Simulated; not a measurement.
# CdHgSe2, PBE: a self-consistent calculation at fixed positions

Program: an electronic-structure code (development build), plane waves with its own PAW datasets. The cell is a known structure type with other elements put in, at an estimated volume. It was generated, and needn't be a real material.

## Input

Lengths are in Å, energies in eV and positions fractional. Keys for the starting density, mixing and convergence are left out.

```yaml
crystal:
  lattice:
    - [3.431622, 1.996622, 0.0]
    - [3.431622, -1.996622, 0.0]
    - [0.149469, 0.0, -6.795664]
  atoms:
    - { symbol: Cd, position: [0.0, 0.0, 0.0] }
    - { symbol: Hg, position: [0.5, 0.5, 0.5] }
    - { symbol: Se, position: [0.3343, 0.3343, 0.2067] }
    - { symbol: Se, position: [0.6657, 0.6657, 0.7933] }
kpoints:
  mp_grid: { grid: [5, 5, 3], shift: [0.5, 0.5, 0.5] }
magnetization:
  spin_polarized: false
scf:
  occupations: { method: fermi_dirac, width: 0.0558 }
  lower_state_search: "off"
hamiltonian:
  pseudopotentials: { kind: paw }
  xc: pbe
basis:
  ecutwfc: 420
```

## Result

- Free energy: -33006.4710 eV per cell, -8251.6178 eV per atom (its zero depends on the PAW datasets)
- Energy extrapolated to zero smearing: -33006.4710 eV per cell
- Valence electrons: 72
- k-points at the start of the run: 24
- Spin: not polarised

Electrons near each atom are the smooth valence density's integral over a sphere (radii in Å: Cd 1.40, Hg 1.40, Se 1.40). The spheres may overlap, only waves up to 11 Å⁻¹ are summed, and the values aren't ionic charges.

| Atom | Electrons |
|---|---|
| Cd 1 | 18.83 |
| Hg 2 | 18.79 |
| Se 3 | 15.25 |
| Se 4 | 15.25 |

Long-wave Fourier components of the smooth valence density, as its integral over the cell times exp(-iG·r), in electrons:

| h k l | d, Å | Re | Im |
|---|---|---|---|
| 0 0 1 | 6.796 | 8.16 | 0.00 |
| 0 1 0 | 3.451 | -11.2 | 0.00 |
| 1 0 0 | 3.451 | -11.2 | 0.00 |
| 1 1 0 | 3.431 | 16.8 | 0.00 |
| 0 0 2 | 3.398 | 7.94 | 0.00 |
| 0 1 1 | 3.091 | 4.98 | 0.00 |
| 1 0 1 | 3.091 | 4.98 | 0.00 |
| 1 1 1 | 3.090 | 16.7 | 0.00 |
| 0 1 -1 | 3.064 | 41.6 | 0.00 |
| 1 0 -1 | 3.064 | 41.6 | 0.00 |
| 1 1 -1 | 3.036 | -20.3 | 0.00 |
| 1 1 2 | 2.441 | 38.1 | 0.00 |
| 0 1 2 | 2.435 | 0.96 | 0.00 |
| 1 0 2 | 2.435 | 0.96 | 0.00 |

This state isn't known to be the ground state.
